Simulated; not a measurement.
# Ag4Nd4, a composed functional: a self-consistent calculation at fixed positions

Program: an electronic-structure code (development build), plane waves with its own PAW datasets. The cell is strained, with displaced atoms. It was generated, and needn't be a real material.

## Input

Lengths are in Å, energies in eV and positions fractional. Keys for the starting density, mixing and convergence are left out.

```yaml
crystal:
  lattice:
    - [3.796958, 3.841898, -3.799495]
    - [-3.793945, 3.825191, 3.785801]
    - [3.849638, -0.005341, 3.846834]
  atoms:
    - { symbol: Ag, position: [0.965994, 0.016616, 0.033871] }
    - { symbol: Ag, position: [0.492957, 0.510842, 0.001672] }
    - { symbol: Ag, position: [0.762652, 0.235666, 0.499615] }
    - { symbol: Ag, position: [0.221982, 0.733172, 0.472556] }
    - { symbol: Nd, position: [0.21451, 0.239094, 0.473094] }
    - { symbol: Nd, position: [0.779174, 0.749423, 0.50201] }
    - { symbol: Nd, position: [0.510353, 0.989321, 0.002781] }
    - { symbol: Nd, position: [0.95616, 0.49236, 0.951266] }
kpoints:
  mp_grid: { grid: [3, 3, 4], shift: [0.5, 0.5, 0.5] }
magnetization:
  spin_polarized: false
scf:
  occupations: { method: fermi_dirac }
  lower_state_search: "off"
hamiltonian:
  pseudopotentials: { kind: paw }
  xc:
    exchange: { pbe: { weight: 1.0, kappa: 1.21, mu: 0.1049 } }
    correlation: pbe
basis:
  ecutwfc: 420
```

## Result

- Free energy: -58807.7539 eV per cell, -7350.9692 eV per atom (its zero depends on the PAW datasets)
- Energy extrapolated to zero smearing: -58806.4332 eV per cell
- Valence electrons: 132
- k-points at the start of the run: 18
- Spin: not polarised

Electrons near each atom are the smooth valence density's integral over a sphere (radii in Å: Ag 1.40, Nd 1.40). The spheres may overlap, only waves up to 11 Å⁻¹ are summed, and the values aren't ionic charges.

| Atom | Electrons |
|---|---|
| Ag 1 | 18.07 |
| Ag 2 | 18.00 |
| Ag 3 | 18.06 |
| Ag 4 | 18.02 |
| Nd 5 | 11.46 |
| Nd 6 | 11.49 |
| Nd 7 | 11.45 |
| Nd 8 | 11.48 |

Long-wave Fourier components of the smooth valence density, as its integral over the cell times exp(-iG·r), in electrons:

| h k l | d, Å | Re | Im |
|---|---|---|---|
| 1 0 0 | 6.248 | 8.24 | 7.07 |
| 0 1 0 | 6.229 | 0.39 | -0.39 |
| 0 0 1 | 5.442 | -0.48 | -5.21 |
| 1 -1 0 | 5.366 | -0.60 | 7.35 |
| 1 0 -1 | 4.106 | -4.65 | 5.77 |
| 0 1 -1 | 4.103 | -1.11 | 5.48 |
| 1 0 1 | 4.101 | -13.0 | 3.80 |
| 0 1 1 | 4.094 | 0.38 | -5.95 |
| 1 1 0 | 3.833 | 25.2 | 1.86 |
| 1 -1 1 | 3.822 | 26.1 | 0.07 |
| 1 -1 -1 | 3.819 | 22.7 | 8.45 |
| 2 -1 0 | 3.245 | -2.25 | -0.15 |
| 1 -2 0 | 3.238 | -5.89 | 6.34 |
| 1 1 -1 | 3.137 | -0.74 | 1.85 |

This state isn't known to be the ground state.
